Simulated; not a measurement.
# Ru2Na2Cl6B2, a composed functional: a self-consistent calculation at fixed positions

Program: an electronic-structure code (development build), plane waves with its own PAW datasets. The cell is a known structure type with other elements put in, at an estimated volume. It was generated, and needn't be a real material.

## Input

Lengths are in Å, energies in eV and positions fractional. Keys for the starting density, mixing and convergence are left out.

```yaml
crystal:
  lattice:
    - [6.06931031, 0.0, 0.0]
    - [3.03465565, -5.32741737, 0.0]
    - [1.12726447, 0.0, -6.59740953]
  atoms:
    - { symbol: Ru, position: [0.0, 0.0, 0.0] }
    - { symbol: Ru, position: [0.0, 0.0, 0.5] }
    - { symbol: Na, position: [0.336, 0.328, 0.75] }
    - { symbol: Na, position: [0.664, 0.672, 0.25] }
    - { symbol: Cl, position: [0.81533, 0.82252, 0.79396] }
    - { symbol: Cl, position: [0.36215, 0.82252, 0.70604] }
    - { symbol: Cl, position: [0.18467, 0.17748, 0.20604] }
    - { symbol: Cl, position: [0.63785, 0.17748, 0.29396] }
    - { symbol: Cl, position: [0.8206, 0.3588, 0.75] }
    - { symbol: Cl, position: [0.1794, 0.6412, 0.25] }
    - { symbol: B, position: [0.6698, 0.6604, 0.75] }
    - { symbol: B, position: [0.3302, 0.3396, 0.25] }
kpoints:
  mp_grid: { grid: [4, 4, 3], shift: [0.0, 0.5, 0.5] }
magnetization:
  spin_polarized: false
scf:
  occupations: { method: fermi_dirac, width: 0.0943 }
  lower_state_search: "off"
hamiltonian:
  pseudopotentials: { kind: paw }
  xc: { exchange: pbe, correlation: lda }
basis:
  ecutwfc: 420
```

## Result

- Free energy: -21752.1569 eV per cell, -1812.6797 eV per atom (its zero depends on the PAW datasets)
- Energy extrapolated to zero smearing: -21752.0425 eV per cell
- Valence electrons: 98
- k-points at the start of the run: 16
- Spin: not polarised

Electrons near each atom are the smooth valence density's integral over a sphere (radii in Å: Ru 1.40, Na 1.40, Cl 1.28, B 1.15). The spheres may overlap, only waves up to 11 Å⁻¹ are summed, and the values aren't ionic charges.

| Atom | Electrons |
|---|---|
| Ru 1 | 15.17 |
| Ru 2 | 15.17 |
| Na 3 | 8.14 |
| Na 4 | 8.14 |
| Cl 5 | 6.62 |
| Cl 6 | 6.62 |
| Cl 7 | 6.62 |
| Cl 8 | 6.62 |
| Cl 9 | 6.71 |
| Cl 10 | 6.71 |
| B 11 | 4.25 |
| B 12 | 4.25 |

Long-wave Fourier components of the smooth valence density, as its integral over the cell times exp(-iG·r), in electrons:

| h k l | d, Å | Re | Im |
|---|---|---|---|
| 0 1 0 | 5.327 | 20.1 | 0.00 |
| 1 0 0 | 5.216 | 18.7 | 0.00 |
| 1 1 0 | 5.216 | 18.7 | 0.00 |
| 1 0 1 | 4.420 | 1.38 | 0.00 |
| 1 1 1 | 4.420 | -1.38 | 0.00 |
| 0 1 1 | 4.145 | 0.36 | 0.00 |
| 0 1 -1 | 4.145 | -0.36 | 0.00 |
| 1 0 -1 | 3.828 | 3.12 | 0.00 |
| 1 1 -1 | 3.828 | -3.12 | 0.00 |
| 0 0 2 | 3.299 | -16.7 | 0.00 |
| 1 2 0 | 3.054 | 29.2 | 0.00 |
| 1 -1 0 | 3.054 | 29.2 | 0.00 |
| 1 0 2 | 2.994 | 20.2 | 0.00 |
| 1 1 2 | 2.994 | 20.2 | 0.00 |

This state isn't known to be the ground state.
